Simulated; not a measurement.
# SnNbRh, PBE: a self-consistent calculation at fixed positions

Program: an electronic-structure code (development build), plane waves with its own PAW datasets. The cell is strained, with displaced atoms. It was generated, and needn't be a real material.

## Input

Lengths are in Å, energies in eV and positions fractional. Keys for the starting density, mixing and convergence are left out.

```yaml
crystal:
  lattice:
    - [0.067867, 2.979952, 3.051423]
    - [3.069104, 0.000409, 3.118881]
    - [3.07227, 3.050578, -0.002758]
  atoms:
    - { symbol: Sn, position: [0.250509, 0.186719, 0.286691] }
    - { symbol: Nb, position: [0.987261, 0.955274, 0.05098] }
    - { symbol: Rh, position: [0.522707, 0.502138, 0.429407] }
kpoints:
  mp_grid: { grid: [5, 5, 5], shift: [0.0, 0.5, 0.0] }
magnetization:
  spin_polarized: false
scf:
  occupations: { method: fermi_dirac }
  lower_state_search: "off"
hamiltonian:
  pseudopotentials: { kind: paw }
  xc: pbe
basis:
  ecutwfc: 420
```

## Result

- Free energy: -16977.6802 eV per cell, -5659.2267 eV per atom (its zero depends on the PAW datasets)
- Energy extrapolated to zero smearing: -16977.6381 eV per cell
- Valence electrons: 44
- k-points at the start of the run: 63
- Spin: not polarised

Electrons near each atom are the smooth valence density's integral over a sphere (radii in Å: Sn 1.40, Nb 1.40, Rh 1.40). The spheres may overlap, only waves up to 11 Å⁻¹ are summed, and the values aren't ionic charges.

| Atom | Electrons |
|---|---|
| Sn 1 | 13.01 |
| Nb 2 | 11.44 |
| Rh 3 | 16.48 |

Long-wave Fourier components of the smooth valence density, as the integral over the cell of the density times exp(-iG·r), in electrons:

| h k l | d, Å | Re | Im |
|---|---|---|---|
| 0 0 1 | 3.546 | -5.50 | -16.8 |
| 1 1 1 | 3.542 | -5.20 | 6.01 |
| 0 1 0 | 3.540 | -0.90 | -6.14 |
| 1 0 0 | 3.438 | -4.10 | -6.72 |
| 1 1 0 | 3.085 | 9.57 | -2.48 |
| 0 1 1 | 3.036 | 8.49 | 2.84 |
| 1 0 1 | 3.014 | 8.83 | 3.49 |
| 1 2 1 | 2.188 | 16.4 | 6.55 |
| 0 1 -1 | 2.182 | 15.1 | 2.57 |
| 1 1 2 | 2.165 | 15.4 | 3.41 |
| 1 0 -1 | 2.141 | 15.5 | -1.16 |
| 2 1 1 | 2.131 | 16.9 | 2.45 |
| 1 -1 0 | 2.114 | 16.3 | -3.94 |
| 1 2 0 | 1.873 | -6.56 | 6.24 |

This state isn't known to be the ground state.
